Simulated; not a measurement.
# GeH4, r2SCAN: a self-consistent calculation at fixed positions

Program: an electronic-structure code (development build), plane waves with its own PAW datasets. The system is an isolated atom, molecule or cluster in a periodic box.

## Input

Lengths are in Å, energies in eV and positions fractional. Keys for the starting density, mixing and convergence are left out.

```yaml
crystal:
  lattice:
    - [12.862142, 0.0, 0.0]
    - [0.0, 12.793057, 0.0]
    - [0.0, 0.0, 12.503853]
  atoms:
    - { symbol: Ge, position: [0.501334538, 0.483066588, 0.497024445] }
    - { symbol: H, position: [0.496195298, 0.592103862, 0.534655402] }
    - { symbol: H, position: [0.405705235, 0.461935993, 0.431714675] }
    - { symbol: H, position: [0.509869223, 0.407896138, 0.582669569] }
    - { symbol: H, position: [0.594294765, 0.466384248, 0.417330431] }
kpoints:
  mp_grid: { grid: [1, 1, 1], shift: [0.0, 0.0, 0.0] }
magnetization:
  spin_polarized: false
scf:
  occupations: { method: fermi_dirac }
  lower_state_search: "off"
hamiltonian:
  pseudopotentials: { kind: paw }
  xc: r2scan
basis:
  ecutwfc: 500
```

## Result

- Free energy: -4366.0177 eV per cell, -873.2035 eV per atom (its zero depends on the PAW datasets)
- Energy extrapolated to zero smearing: -4366.0177 eV per cell
- Valence electrons: 18
- k-points at the start of the run: 1
- Spin: not polarised

Electrons near each atom are the smooth valence density's integral over a sphere (radii in Å: Ge 1.40, H 0.66). The spheres may overlap, only waves up to 11 Å⁻¹ are summed, and the values aren't ionic charges.

| Atom | Electrons |
|---|---|
| Ge 1 | 13.73 |
| H 2 | 0.73 |
| H 3 | 0.71 |
| H 4 | 0.75 |
| H 5 | 0.67 |

Long-wave Fourier components of the smooth valence density, as its integral over the cell times exp(-iG·r), in electrons:

| h k l | d, Å | Re | Im |
|---|---|---|---|
| 1 0 0 | 12.862 | -17.2 | 0.16 |
| 0 1 0 | 12.793 | -17.1 | -1.89 |
| 0 0 1 | 12.504 | -17.1 | -0.48 |
| 1 1 0 | 9.070 | 16.4 | 1.62 |
| 1 -1 0 | 9.070 | 16.3 | -1.92 |
| 1 0 1 | 8.966 | 16.5 | 0.19 |
| 1 0 -1 | 8.966 | 16.4 | -0.43 |
| 0 1 1 | 8.942 | 16.3 | 2.29 |
| 0 1 -1 | 8.942 | 16.4 | 1.18 |
| 1 1 1 | 7.342 | -15.7 | -1.89 |
| 1 1 -1 | 7.342 | -15.7 | -1.14 |
| 1 -1 1 | 7.342 | -15.7 | 1.33 |
| 1 -1 -1 | 7.342 | -15.6 | 2.15 |
| 2 0 0 | 6.431 | 15.2 | -0.29 |

This state isn't known to be the ground state.
